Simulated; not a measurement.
# Te2I2Bi2, r2SCAN: a self-consistent calculation at fixed positions

Program: an electronic-structure code (development build), plane waves with its own PAW datasets. The cell is strained, with displaced atoms. It was generated, and needn't be a real material.

## Input

Lengths are in Å, energies in eV and positions fractional. Keys for the starting density, mixing and convergence are left out.

```yaml
crystal:
  lattice:
    - [6.46577, 3.725947, -0.006837]
    - [-2.157028, 3.729016, -8.3e-05]
    - [-0.005311, -0.003217, 6.763805]
  atoms:
    - { symbol: Te, position: [0.31365, 0.950868, 0.403644] }
    - { symbol: Te, position: [0.834702, 0.45108, 0.413316] }
    - { symbol: I, position: [0.137983, 0.513339, 0.745404] }
    - { symbol: I, position: [0.661002, 0.86543, 0.755061] }
    - { symbol: Bi, position: [0.987306, 0.998166, 0.995378] }
    - { symbol: Bi, position: [0.541602, 0.469421, 0.026757] }
kpoints:
  mp_grid: { grid: [3, 4, 3], shift: [0.5, 0.5, 0.5] }
magnetization:
  spin_polarized: false
scf:
  occupations: { method: fermi_dirac }
  lower_state_search: "off"
hamiltonian:
  pseudopotentials: { kind: paw }
  xc: r2scan
basis:
  ecutwfc: 500
```

## Result

- Free energy: -53865.1266 eV per cell, -8977.5211 eV per atom (its zero depends on the PAW datasets)
- Energy extrapolated to zero smearing: -53865.0845 eV per cell
- Valence electrons: 96
- k-points at the start of the run: 18
- Spin: not polarised

Electrons near each atom are the smooth valence density's integral over a sphere (radii in Å: Te 1.40, I 1.40, Bi 1.40). The spheres may overlap, only waves up to 11 Å⁻¹ are summed, and the values aren't ionic charges.

| Atom | Electrons |
|---|---|
| Te 1 | 13.95 |
| Te 2 | 13.96 |
| I 3 | 15.07 |
| I 4 | 15.14 |
| Bi 5 | 12.67 |
| Bi 6 | 12.72 |

Long-wave Fourier components of the smooth valence density, as the integral over the cell of the density times exp(-iG·r), in electrons:

| h k l | d, Å | Re | Im |
|---|---|---|---|
| 1 0 0 | 7.463 | 3.87 | 4.87 |
| 0 0 1 | 6.764 | 1.65 | 12.6 |
| 1 0 -1 | 5.016 | 0.25 | 1.53 |
| 1 0 1 | 5.007 | -3.16 | 8.00 |
| 0 1 0 | 4.308 | -4.10 | 8.78 |
| 1 -1 0 | 3.733 | -2.35 | 0.37 |
| 2 0 0 | 3.731 | -2.47 | -7.94 |
| 1 1 0 | 3.728 | -2.94 | -9.90 |
| 0 1 -1 | 3.634 | 10.9 | 1.33 |
| 0 1 1 | 3.634 | -8.59 | -3.91 |
| 0 0 2 | 3.382 | 3.38 | 16.7 |
| 1 -1 -1 | 3.270 | 54.6 | 7.10 |
| 2 0 -1 | 3.270 | -2.77 | -15.4 |
| 1 -1 1 | 3.267 | 1.70 | 11.0 |

This state isn't known to be the ground state.
